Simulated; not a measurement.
# Sc2Cd6, HSE06: a self-consistent calculation at fixed positions

Program: an electronic-structure code (development build), plane waves with its own PAW datasets. The cell is strained, with displaced atoms. It was generated, and needn't be a real material.

## Input

Lengths are in Å, energies in eV and positions fractional. Keys for the starting density, mixing and convergence are left out.

```yaml
crystal:
  lattice:
    - [2.939572, 5.300246, -0.024655]
    - [-3.231895, 5.469019, 0.039917]
    - [-0.049505, 0.006756, 4.773943]
  atoms:
    - { symbol: Sc, position: [0.316588, 0.352668, 0.268983] }
    - { symbol: Sc, position: [0.646775, 0.681246, 0.726529] }
    - { symbol: Cd, position: [0.856098, 0.838601, 0.357641] }
    - { symbol: Cd, position: [0.235495, 0.619581, 0.759026] }
    - { symbol: Cd, position: [0.343002, 0.832065, 0.27397] }
    - { symbol: Cd, position: [0.143967, 0.172256, 0.771227] }
    - { symbol: Cd, position: [0.874978, 0.230957, 0.248201] }
    - { symbol: Cd, position: [0.583053, 0.187189, 0.791094] }
kpoints:
  mp_grid: { grid: [2, 2, 2], shift: [0, 0, 0] }
magnetization:
  spin_polarized: false
scf:
  occupations: { method: fermi_dirac }
hamiltonian:
  pseudopotentials: { kind: paw }
  xc: hse06
basis:
  ecutwfc: 420
```

## Result

The hybrid ran on the mesh above. Its free energy and density were then corrected to a 4×4×4 mesh, by adding the change that a PBE run showed between the two meshes.

- Free energy: -53819.5214 eV per cell, -6727.4402 eV per atom (its zero depends on the PAW datasets)
- Valence electrons: 142
- k-points at the start of the run: 8
- Spin: not polarised

Electrons near each atom are the smooth valence density's integral over a sphere (radii in Å: Sc 1.40, Cd 1.40). The spheres may overlap, only waves up to 11 Å⁻¹ are summed, and the values aren't ionic charges.

| Atom | Electrons |
|---|---|
| Sc 1 | 9.54 |
| Sc 2 | 9.51 |
| Cd 3 | 18.98 |
| Cd 4 | 19.09 |
| Cd 5 | 18.97 |
| Cd 6 | 18.93 |
| Cd 7 | 18.95 |
| Cd 8 | 19.08 |

Long-wave Fourier components of the smooth valence density, as its integral over the cell times exp(-iG·r), in electrons:

| h k l | d, Å | Re | Im |
|---|---|---|---|
| 0 1 0 | 5.478 | 12.9 | -5.96 |
| 1 1 0 | 5.379 | 13.0 | 5.14 |
| 1 0 0 | 5.227 | 1.67 | -11.8 |
| 0 0 1 | 4.773 | -7.68 | 3.08 |
| 0 1 1 | 3.634 | 8.82 | -27.6 |
| 1 1 1 | 3.574 | -8.09 | -13.4 |
| 1 1 -1 | 3.567 | 15.0 | 5.29 |
| 0 1 -1 | 3.565 | -15.3 | -2.81 |
| 1 0 -1 | 3.554 | -20.0 | 7.03 |
| 1 0 1 | 3.496 | 9.13 | -18.7 |
| 1 2 0 | 3.175 | -8.23 | -10.5 |
| 1 -1 0 | 3.082 | -3.74 | 16.3 |
| 2 1 0 | 3.029 | -10.5 | -12.5 |
| 0 2 0 | 2.739 | -44.6 | -11.7 |

This state isn't known to be the ground state.
